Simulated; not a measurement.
# Ir2Fe4O8, PBE: a self-consistent calculation at fixed positions

Program: an electronic-structure code (development build), plane waves with its own PAW datasets. The cell is a known structure type with other elements put in, then strained and with its atoms displaced. It was generated, and needn't be a real material.

## Input

Lengths are in Å, energies in eV and positions fractional. Keys for the starting density, mixing and convergence are left out.

```yaml
crystal:
  lattice:
    - [-0.056954, 5.657248, -0.019086]
    - [5.539155, -0.056954, -0.062026]
    - [2.791376, 2.815617, -4.524065]
  atoms:
    - { symbol: Ir, position: [0.068807, 0.01684, 0.961659] }
    - { symbol: Ir, position: [0.732048, 0.317813, 0.449119] }
    - { symbol: Fe, position: [0.899675, 0.661442, 0.725965] }
    - { symbol: Fe, position: [0.370515, 0.570709, 0.257713] }
    - { symbol: Fe, position: [0.40481, 0.600649, 0.759262] }
    - { symbol: Fe, position: [0.342426, 0.141305, 0.271156] }
    - { symbol: O, position: [0.669162, 0.433495, 0.1446] }
    - { symbol: O, position: [0.138908, 0.370982, 0.744557] }
    - { symbol: O, position: [0.118648, 0.403611, 0.262044] }
    - { symbol: O, position: [0.141645, 0.898145, 0.695369] }
    - { symbol: O, position: [0.171981, 0.933743, 0.237707] }
    - { symbol: O, position: [0.634485, 0.370717, 0.800031] }
    - { symbol: O, position: [0.596374, 0.854619, 0.286503] }
    - { symbol: O, position: [0.637087, 0.870683, 0.740477] }
kpoints:
  mp_grid: { grid: [4, 4, 4], shift: [0.5, 0.5, 0.0] }
magnetization:
  spin_polarized: false
scf:
  occupations: { method: fermi_dirac }
  lower_state_search: "off"
hamiltonian:
  pseudopotentials: { kind: paw }
  xc: pbe
basis:
  ecutwfc: 420
```

## Result

- Free energy: -46315.8958 eV per cell, -3308.2783 eV per atom (its zero depends on the PAW datasets)
- Energy extrapolated to zero smearing: -46315.6455 eV per cell
- Valence electrons: 146
- k-points at the start of the run: 32
- Spin: not polarised

Electrons near each atom are the smooth valence density's integral over a sphere (radii in Å: Ir 1.40, Fe 1.40, O 0.95). The spheres may overlap, only waves up to 11 Å⁻¹ are summed, and the values aren't ionic charges.

| Atom | Electrons |
|---|---|
| Ir 1 | 17.01 |
| Ir 2 | 16.45 |
| Fe 3 | 17.02 |
| Fe 4 | 16.90 |
| Fe 5 | 16.28 |
| Fe 6 | 17.35 |
| O 7 | 5.87 |
| O 8 | 5.92 |
| O 9 | 5.91 |
| O 10 | 5.85 |
| O 11 | 5.90 |
| O 12 | 5.72 |
| O 13 | 5.53 |
| O 14 | 5.65 |

Long-wave Fourier components of the smooth valence density, as its integral over the cell times exp(-iG·r), in electrons:

| h k l | d, Å | Re | Im |
|---|---|---|---|
| 1 0 1 | 4.799 | -8.00 | 6.33 |
| 1 0 0 | 4.768 | -7.51 | -14.0 |
| 0 1 1 | 4.759 | -13.1 | -3.02 |
| 0 1 0 | 4.664 | -14.6 | 1.95 |
| 0 0 1 | 4.483 | -2.05 | -0.30 |
| 1 -1 0 | 3.998 | 14.6 | -11.0 |
| 1 1 1 | 3.917 | 1.27 | -2.25 |
| 1 -1 -1 | 3.000 | 16.4 | -3.48 |
| 1 1 2 | 2.981 | 22.1 | -2.90 |
| 1 -1 1 | 2.967 | 16.7 | 4.18 |
| 1 1 0 | 2.920 | 15.6 | -7.85 |
| 2 0 1 | 2.828 | 16.3 | 7.85 |
| 0 2 1 | 2.769 | 17.7 | -12.3 |
| 0 1 2 | 2.655 | 29.5 | -16.7 |

This state isn't known to be the ground state.
